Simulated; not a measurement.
# Th4Au8In4, PBE: a self-consistent calculation at fixed positions

Program: an electronic-structure code (development build), plane waves with its own PAW datasets. The cell is strained, with displaced atoms. It was generated, and needn't be a real material.

## Input

Lengths are in Å, energies in eV and positions fractional. Keys for the starting density, mixing and convergence are left out.

```yaml
crystal:
  lattice:
    - [-3.339509, 7.003307, 3.482256]
    - [3.545148, -3.448718, 7.064281]
    - [3.528219, 3.563165, 0.065688]
  atoms:
    - { symbol: Th, position: [0.272387, 0.362622, 0.896189] }
    - { symbol: Th, position: [0.2612, 0.886661, 0.361934] }
    - { symbol: Th, position: [0.744102, 0.126419, 0.609727] }
    - { symbol: Th, position: [0.755305, 0.620572, 0.135047] }
    - { symbol: Au, position: [0.157232, 0.163119, 0.396376] }
    - { symbol: Au, position: [0.118069, 0.701067, 0.951526] }
    - { symbol: Au, position: [0.632975, 0.935964, 0.218331] }
    - { symbol: Au, position: [0.634988, 0.426594, 0.693341] }
    - { symbol: Au, position: [0.365426, 0.556123, 0.294435] }
    - { symbol: Au, position: [0.394122, 0.070656, 0.848404] }
    - { symbol: Au, position: [0.87464, 0.317499, 0.075862] }
    - { symbol: Au, position: [0.86246, 0.826211, 0.571431] }
    - { symbol: In, position: [0.989084, 0.972466, 0.964465] }
    - { symbol: In, position: [0.978927, 0.508614, 0.492353] }
    - { symbol: In, position: [0.49665, 0.745216, 0.802351] }
    - { symbol: In, position: [0.504237, 0.251043, 0.262893] }
kpoints:
  mp_grid: { grid: [3, 2, 4], shift: [0.0, 0.0, 0.5] }
magnetization:
  spin_polarized: false
scf:
  occupations: { method: fermi_dirac }
  lower_state_search: "off"
hamiltonian:
  pseudopotentials: { kind: paw }
  xc: pbe
basis:
  ecutwfc: 420
```

## Result

- Free energy: -180527.8660 eV per cell, -11282.9916 eV per atom (its zero depends on the PAW datasets)
- Energy extrapolated to zero smearing: -180527.7318 eV per cell
- Valence electrons: 252
- k-points at the start of the run: 12
- Spin: not polarised

Electrons near each atom are the smooth valence density's integral over a sphere (radii in Å: Th 1.40, Au 1.40, In 1.40). The spheres may overlap, only waves up to 11 Å⁻¹ are summed, and the values aren't ionic charges.

| Atom | Electrons |
|---|---|
| Th 1 | 8.64 |
| Th 2 | 8.70 |
| Th 3 | 8.67 |
| Th 4 | 8.63 |
| Au 5 | 18.07 |
| Au 6 | 17.98 |
| Au 7 | 18.01 |
| Au 8 | 18.08 |
| Au 9 | 17.98 |
| Au 10 | 18.11 |
| Au 11 | 17.97 |
| Au 12 | 18.01 |
| In 13 | 11.57 |
| In 14 | 11.53 |
| In 15 | 11.54 |
| In 16 | 11.60 |

Long-wave Fourier components of the smooth valence density, as its integral over the cell times exp(-iG·r), in electrons:

| h k l | d, Å | Re | Im |
|---|---|---|---|
| 0 1 0 | 8.499 | 4.77 | 0.23 |
| 1 0 0 | 7.958 | -4.74 | 4.06 |
| 1 -1 0 | 6.370 | 0.90 | -10.9 |
| 1 1 0 | 5.374 | -1.75 | 6.24 |
| 1 0 1 | 4.814 | -8.46 | -7.54 |
| 0 0 1 | 4.750 | 7.14 | -8.85 |
| 0 1 1 | 4.273 | -5.85 | 3.62 |
| 0 2 0 | 4.249 | 2.18 | 4.56 |
| 1 -1 1 | 4.248 | 2.74 | 1.26 |
| 1 1 1 | 4.132 | 8.92 | 3.77 |
| 1 -2 0 | 4.043 | 24.3 | -1.27 |
| 0 1 -1 | 4.029 | 11.3 | 2.15 |
| 2 0 0 | 3.979 | 4.71 | 6.81 |
| 2 -1 0 | 3.863 | -2.20 | -10.1 |

This state isn't known to be the ground state.
